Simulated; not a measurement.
# Ca4Si4Mg4, PBE: a self-consistent calculation at fixed positions

Program: an electronic-structure code (development build), plane waves with its own PAW datasets. The cell is strained, with displaced atoms. It was generated, and needn't be a real material.

## Input

Lengths are in Å, energies in eV and positions fractional. Keys for the starting density, mixing and convergence are left out.

```yaml
crystal:
  lattice:
    - [7.349549, 0.043127, 0.01576]
    - [0.025559, 4.4033, 0.022073]
    - [0.017563, 0.041504, 8.289023]
  atoms:
    - { symbol: Ca, position: [0.034193, 0.294143, 0.685328] }
    - { symbol: Ca, position: [0.45367, 0.721913, 0.182466] }
    - { symbol: Ca, position: [0.53027, 0.246914, 0.81914] }
    - { symbol: Ca, position: [0.992283, 0.805417, 0.361502] }
    - { symbol: Si, position: [0.261451, 0.238348, 0.378869] }
    - { symbol: Si, position: [0.230511, 0.727357, 0.882688] }
    - { symbol: Si, position: [0.780516, 0.239351, 0.114336] }
    - { symbol: Si, position: [0.762554, 0.78841, 0.609851] }
    - { symbol: Mg, position: [0.158288, 0.292151, 0.079616] }
    - { symbol: Mg, position: [0.367264, 0.801125, 0.53689] }
    - { symbol: Mg, position: [0.643136, 0.241989, 0.445845] }
    - { symbol: Mg, position: [0.8769, 0.71272, 0.933925] }
kpoints:
  mp_grid: { grid: [3, 4, 2], shift: [0.5, 0.5, 0.5] }
magnetization:
  spin_polarized: false
scf:
  occupations: { method: fermi_dirac }
  lower_state_search: "off"
hamiltonian:
  pseudopotentials: { kind: paw }
  xc: pbe
basis:
  ecutwfc: 420
```

## Result

- Free energy: -17509.5673 eV per cell, -1459.1306 eV per atom (its zero depends on the PAW datasets)
- Energy extrapolated to zero smearing: -17509.5450 eV per cell
- Valence electrons: 96
- k-points at the start of the run: 12
- Spin: not polarised

Electrons near each atom are the smooth valence density's integral over a sphere (radii in Å: Ca 1.40, Si 1.40, Mg 1.40). The spheres may overlap, only waves up to 11 Å⁻¹ are summed, and the values aren't ionic charges.

| Atom | Electrons |
|---|---|
| Ca 1 | 8.52 |
| Ca 2 | 8.49 |
| Ca 3 | 8.44 |
| Ca 4 | 8.59 |
| Si 5 | 3.39 |
| Si 6 | 3.29 |
| Si 7 | 3.17 |
| Si 8 | 3.31 |
| Mg 9 | 9.07 |
| Mg 10 | 9.06 |
| Mg 11 | 9.01 |
| Mg 12 | 9.03 |

Long-wave Fourier components of the smooth valence density, as the integral over the cell of the density times exp(-iG·r), in electrons:

| h k l | d, Å | Re | Im |
|---|---|---|---|
| 0 0 1 | 8.289 | -2.99 | -0.48 |
| 1 0 0 | 7.349 | 1.12 | -3.19 |
| 1 0 1 | 5.510 | 2.74 | 0.80 |
| 1 0 -1 | 5.488 | 10.4 | -2.82 |
| 0 1 0 | 4.403 | -1.12 | -0.68 |
| 0 0 2 | 4.144 | 9.19 | 2.66 |
| 0 1 1 | 3.905 | -1.50 | -2.93 |
| 0 1 -1 | 3.872 | -14.8 | 0.46 |
| 1 1 0 | 3.796 | -1.42 | 2.13 |
| 1 -1 0 | 3.758 | -4.19 | -1.10 |
| 2 0 0 | 3.675 | 11.4 | 0.70 |
| 1 0 2 | 3.616 | -11.7 | 2.42 |
| 1 0 -2 | 3.603 | 12.7 | 0.36 |
| 1 1 1 | 3.466 | -16.1 | -4.03 |

This state isn't known to be the ground state.
